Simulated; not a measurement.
# Co2O2Br2, HSE06: a self-consistent calculation at fixed positions

Program: an electronic-structure code (development build), plane waves with its own PAW datasets. The cell is a known structure type with other elements put in, at an estimated volume. It was generated, and needn't be a real material.

## Input

Lengths are in Å, energies in eV and positions fractional. Keys for the starting density, mixing and convergence are left out.

```yaml
crystal:
  lattice:
    - [3.813959, 0.0, 0.0]
    - [0.0, 3.19097, 0.0]
    - [0.0, 0.0, 8.253869]
  atoms:
    - { symbol: Co, position: [0.25, 0.25, 0.102], spin: 3.0 }
    - { symbol: Co, position: [0.75, 0.75, 0.898], spin: -3.0 }
    - { symbol: O, position: [0.25, 0.75, 0.965] }
    - { symbol: O, position: [0.75, 0.25, 0.035] }
    - { symbol: Br, position: [0.25, 0.75, 0.32] }
    - { symbol: Br, position: [0.75, 0.25, 0.68] }
kpoints:
  mp_grid: { grid: [5, 6, 2], shift: [0, 0, 0] }
magnetization:
  spin_polarized: true
scf:
  occupations: { method: fermi_dirac, width: 0.0407 }
hamiltonian:
  pseudopotentials: { kind: paw }
  xc: hse06
basis:
  ecutwfc: 420
```

## Result

- Free energy: -16952.4400 eV per cell, -2825.4067 eV per atom (its zero depends on the PAW datasets)
- Energy extrapolated to zero smearing: -16952.4400 eV per cell
- Valence electrons: 60
- k-points at the start of the run: 24
- Spin: collinear, with every site's spin moment under 0.01 μB

Electrons near each atom are the smooth valence density's integral over a sphere (radii in Å: Co 1.39, O 0.95, Br 1.40). The spheres may overlap, only waves up to 11 Å⁻¹ are summed, and the values aren't ionic charges.

| Atom | Electrons |
|---|---|
| Co 1 | 17.08 |
| Co 2 | 17.08 |
| O 3 | 5.73 |
| O 4 | 5.73 |
| Br 5 | 6.11 |
| Br 6 | 6.11 |

Long-wave Fourier components of the smooth valence density, as its integral over the cell times exp(-iG·r), in electrons:

| h k l | d, Å | Re | Im |
|---|---|---|---|
| 0 0 1 | 8.254 | 31.8 | 0.00 |
| 0 0 2 | 4.127 | 11.7 | 0.00 |
| 1 0 1 | 3.462 | -20.1 | 0.00 |
| 1 0 -1 | 3.462 | 20.1 | 0.00 |
| 0 1 1 | 2.976 | -11.6 | 0.00 |
| 0 1 -1 | 2.976 | 11.6 | 0.00 |
| 1 0 2 | 2.801 | -15.7 | 0.00 |
| 1 0 -2 | 2.801 | 15.7 | 0.00 |
| 0 0 3 | 2.751 | 3.06 | 0.00 |
| 0 1 2 | 2.524 | -28.0 | 0.00 |
| 0 1 -2 | 2.524 | 28.0 | 0.00 |
| 1 1 0 | 2.447 | -11.1 | 0.00 |
| 1 -1 0 | 2.447 | 11.1 | 0.00 |
| 1 1 1 | 2.346 | -11.4 | 0.00 |

This state isn't known to be the ground state. A hybrid can settle in a wrong state on a partly filled d or f shell, so these values are doubtful.
